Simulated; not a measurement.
# Pd6Tl6Dy6, PBE: a self-consistent calculation at fixed positions

Program: an electronic-structure code (development build), plane waves with its own PAW datasets. The cell is a slab in vacuum. It was generated, and needn't be a real material.

## Input

Lengths are in Å, energies in eV and positions fractional. Keys for the starting density, mixing and convergence are left out.

```yaml
crystal:
  lattice:
    - [7.136023, 0.0, 0.0]
    - [0.008461, 3.707988, 0.0]
    - [0.0, 0.0, 21.926279]
  atoms:
    - { symbol: Pd, position: [0.564087, 0.412418, 0.26113] }
    - { symbol: Pd, position: [0.100666, 0.366799, 0.552312] }
    - { symbol: Pd, position: [0.56581, 0.983707, 0.062209] }
    - { symbol: Pd, position: [0.066469, 0.887573, 0.357316] }
    - { symbol: Pd, position: [0.048776, 0.997247, 0.163851] }
    - { symbol: Pd, position: [0.559632, 0.88842, 0.455689] }
    - { symbol: Tl, position: [0.968474, 0.964318, 0.029913] }
    - { symbol: Tl, position: [0.446873, 0.874325, 0.330424] }
    - { symbol: Tl, position: [0.459094, 0.952991, 0.181615] }
    - { symbol: Tl, position: [0.946981, 0.887423, 0.474271] }
    - { symbol: Tl, position: [0.81126, 0.931641, 0.264818] }
    - { symbol: Tl, position: [0.303521, 0.828044, 0.548941] }
    - { symbol: Dy, position: [0.770286, 0.447925, 0.135789] }
    - { symbol: Dy, position: [0.306203, 0.362621, 0.426061] }
    - { symbol: Dy, position: [0.273567, 0.472735, 0.078552] }
    - { symbol: Dy, position: [0.796233, 0.359155, 0.389036] }
    - { symbol: Dy, position: [0.168394, 0.422612, 0.247881] }
    - { symbol: Dy, position: [0.674804, 0.322889, 0.556299] }
kpoints:
  mp_grid: { grid: [3, 5, 1], shift: [0.0, 0.0, 0.0] }
magnetization:
  spin_polarized: false
scf:
  occupations: { method: fermi_dirac }
  lower_state_search: "off"
hamiltonian:
  pseudopotentials: { kind: paw }
  xc: pbe
basis:
  ecutwfc: 420
```

## Result

- Free energy: -174114.5178 eV per cell, -9673.0288 eV per atom (its zero depends on the PAW datasets)
- Energy extrapolated to zero smearing: -174112.2172 eV per cell
- Valence electrons: 306
- k-points at the start of the run: 8
- Spin: not polarised

Electrons near each atom are the smooth valence density's integral over a sphere (radii in Å: Pd 1.40, Tl 1.40, Dy 1.40). The spheres may overlap, only waves up to 11 Å⁻¹ are summed, and the values aren't ionic charges.

| Atom | Electrons |
|---|---|
| Pd 1 | 17.86 |
| Pd 2 | 17.71 |
| Pd 3 | 17.34 |
| Pd 4 | 17.53 |
| Pd 5 | 17.53 |
| Pd 6 | 17.58 |
| Tl 7 | 11.35 |
| Tl 8 | 11.73 |
| Tl 9 | 11.66 |
| Tl 10 | 11.66 |
| Tl 11 | 11.67 |
| Tl 12 | 11.81 |
| Dy 13 | 18.08 |
| Dy 14 | 18.14 |
| Dy 15 | 18.00 |
| Dy 16 | 18.15 |
| Dy 17 | 18.10 |
| Dy 18 | 17.93 |

Long-wave Fourier components of the smooth valence density, as the integral over the cell of the density times exp(-iG·r), in electrons:

| h k l | d, Å | Re | Im |
|---|---|---|---|
| 0 0 1 | 21.926 | -55.8 | -148 |
| 0 0 2 | 10.963 | 36.4 | -27.6 |
| 0 0 3 | 7.309 | -33.3 | -20.9 |
| 1 0 0 | 7.136 | -1.58 | -2.53 |
| 1 0 1 | 6.786 | 1.17 | 3.68 |
| 1 0 -1 | 6.786 | 0.02 | 0.24 |
| 1 0 2 | 5.981 | -4.12 | -1.69 |
| 1 0 -2 | 5.981 | -1.14 | -0.94 |
| 0 0 4 | 5.482 | 2.23 | -33.2 |
| 1 0 3 | 5.106 | 3.63 | 4.38 |
| 1 0 -3 | 5.106 | -3.46 | -6.53 |
| 0 0 5 | 4.385 | 4.86 | -2.05 |
| 1 0 4 | 4.347 | -17.3 | -0.37 |
| 1 0 -4 | 4.347 | -5.75 | -11.3 |

This state isn't known to be the ground state. Spin polarisation was switched off, and a magnetic state may lie much lower.
